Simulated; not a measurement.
# PS2, B3LYP: a self-consistent calculation at fixed positions

Program: an electronic-structure code (development build), plane waves with its own PAW datasets. The system is an isolated atom, molecule or cluster in a periodic box.

## Input

Lengths are in Å, energies in eV and positions fractional. Keys for the starting density, mixing and convergence are left out.

```yaml
crystal:
  lattice:
    - [12.774594, 0.0, 0.0]
    - [0.0, 13.084508, 0.0]
    - [0.0, 0.0, 12.428832]
  atoms:
    - { symbol: P, position: [0.424901745, 0.454728948, 0.485942005] }
    - { symbol: S, position: [0.441444881, 0.585162308, 0.563277764] }
    - { symbol: S, position: [0.575098255, 0.414837692, 0.436722236] }
kpoints:
  mp_grid: { grid: [1, 1, 1], shift: [0, 0, 0] }
magnetization:
  spin_polarized: false
scf:
  occupations: { method: fermi_dirac }
hamiltonian:
  pseudopotentials: { kind: paw }
  xc: b3lyp
total_charge: -1
basis:
  ecutwfc: 420
```

## Result

- Free energy: -2577.1866 eV per cell, -859.0622 eV per atom (its zero depends on the PAW datasets)
- Valence electrons: 18
- k-points at the start of the run: 1
- Spin: not polarised

Electrons near each atom are the smooth valence density's integral over a sphere (radii in Å: P 1.39, S 1.32). The spheres may overlap, only waves up to 11 Å⁻¹ are summed, and the values aren't ionic charges.

| Atom | Electrons |
|---|---|
| P 1 | 4.77 |
| S 2 | 5.43 |
| S 3 | 5.31 |

Long-wave Fourier components of the smooth valence density, as its integral over the cell times exp(-iG·r), in electrons:

| h k l | d, Å | Re | Im |
|---|---|---|---|
| 0 1 0 | 13.085 | -15.1 | -1.38 |
| 1 0 0 | 12.775 | -15.3 | -1.57 |
| 0 0 1 | 12.429 | -15.9 | -0.45 |
| 1 1 0 | 9.141 | 14.7 | 2.51 |
| 1 -1 0 | 9.141 | 11.0 | 0.43 |
| 0 1 1 | 9.011 | 10.9 | 1.64 |
| 0 1 -1 | 9.011 | 15.9 | 0.89 |
| 1 0 1 | 8.908 | 15.3 | 1.80 |
| 1 0 -1 | 8.908 | 11.9 | 1.20 |
| 1 1 1 | 7.364 | -12.2 | -2.64 |
| 1 1 -1 | 7.364 | -13.8 | -2.07 |
| 1 -1 1 | 7.364 | -13.3 | -0.65 |
| 1 -1 -1 | 7.364 | -6.37 | -0.23 |
| 0 2 0 | 6.542 | 8.27 | 2.12 |

This state isn't known to be the ground state.
